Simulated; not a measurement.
# Ru2Si2Gd2, PBE: a self-consistent calculation at fixed positions

Program: an electronic-structure code (development build), plane waves with its own PAW datasets. The cell matches entry 1536480 of the Crystallography Open Database, at 0.975 times its volume per atom.

## Input

Lengths are in Å, energies in eV and positions fractional. Keys for the starting density, mixing and convergence are left out.

```yaml
crystal:
  lattice:
    - [4.13804886, 0.0, 0.0]
    - [0.0, 4.13804886, 0.0]
    - [0.0, 0.0, 6.53083868]
  atoms:
    - { symbol: Ru, position: [0.75, 0.25, 0.0] }
    - { symbol: Ru, position: [0.25, 0.75, 0.0] }
    - { symbol: Si, position: [0.25, 0.25, 0.175] }
    - { symbol: Si, position: [0.75, 0.75, 0.825] }
    - { symbol: Gd, position: [0.25, 0.25, 0.679] }
    - { symbol: Gd, position: [0.75, 0.75, 0.321] }
kpoints:
  mp_grid: { grid: [4, 4, 3], shift: [0.5, 0.5, 0.5] }
magnetization:
  spin_polarized: true
scf:
  occupations: { method: fermi_dirac, width: 0.0149 }
hamiltonian:
  pseudopotentials: { kind: paw }
  xc: pbe
basis:
  ecutwfc: 420
```

## Result

- Free energy: -31697.9186 eV per cell, -5282.9864 eV per atom (its zero depends on the PAW datasets)
- Energy extrapolated to zero smearing: -31697.9172 eV per cell
- Valence electrons: 76
- k-points at the start of the run: 6
- Spin: collinear
- Total spin moment of the cell: about 15.5 μB

Electrons near each atom are the smooth valence density's integral over a sphere (radii in Å: Ru 1.40, Si 1.40, Gd 1.40). The spheres may overlap, only waves up to 11 Å⁻¹ are summed, and the values aren't ionic charges. The spin moments are the program's own, from other spheres that don't overlap.

| Atom | Electrons | Spin moment, μB |
|---|---|---|
| Ru 1 | 15.66 | 0.07 |
| Ru 2 | 15.66 | 0.07 |
| Si 3 | 4.01 | 0.00 |
| Si 4 | 4.01 | 0.00 |
| Gd 5 | 15.82 | 7.12 |
| Gd 6 | 15.82 | 7.12 |

Long-wave Fourier components of the smooth valence density, as its integral over the cell times exp(-iG·r), in electrons:

| h k l | d, Å | Re | Im |
|---|---|---|---|
| 0 0 1 | 6.531 | 18.0 | 0.00 |
| 0 1 1 | 3.495 | 18.3 | 0.00 |
| 0 1 -1 | 3.495 | -18.3 | 0.00 |
| 1 0 1 | 3.495 | 18.3 | 0.00 |
| 1 0 -1 | 3.495 | -18.3 | 0.00 |
| 0 0 2 | 3.265 | 4.99 | 0.00 |
| 1 1 0 | 2.926 | -3.46 | 0.00 |
| 1 -1 0 | 2.926 | 3.46 | 0.00 |
| 1 1 1 | 2.670 | 24.6 | 0.00 |
| 1 1 -1 | 2.670 | 24.6 | 0.00 |
| 1 -1 1 | 2.670 | -24.6 | 0.00 |
| 1 -1 -1 | 2.670 | -24.6 | 0.00 |
| 0 1 2 | 2.563 | -14.8 | 0.00 |
| 0 1 -2 | 2.563 | 14.8 | 0.00 |

This state isn't known to be the ground state.
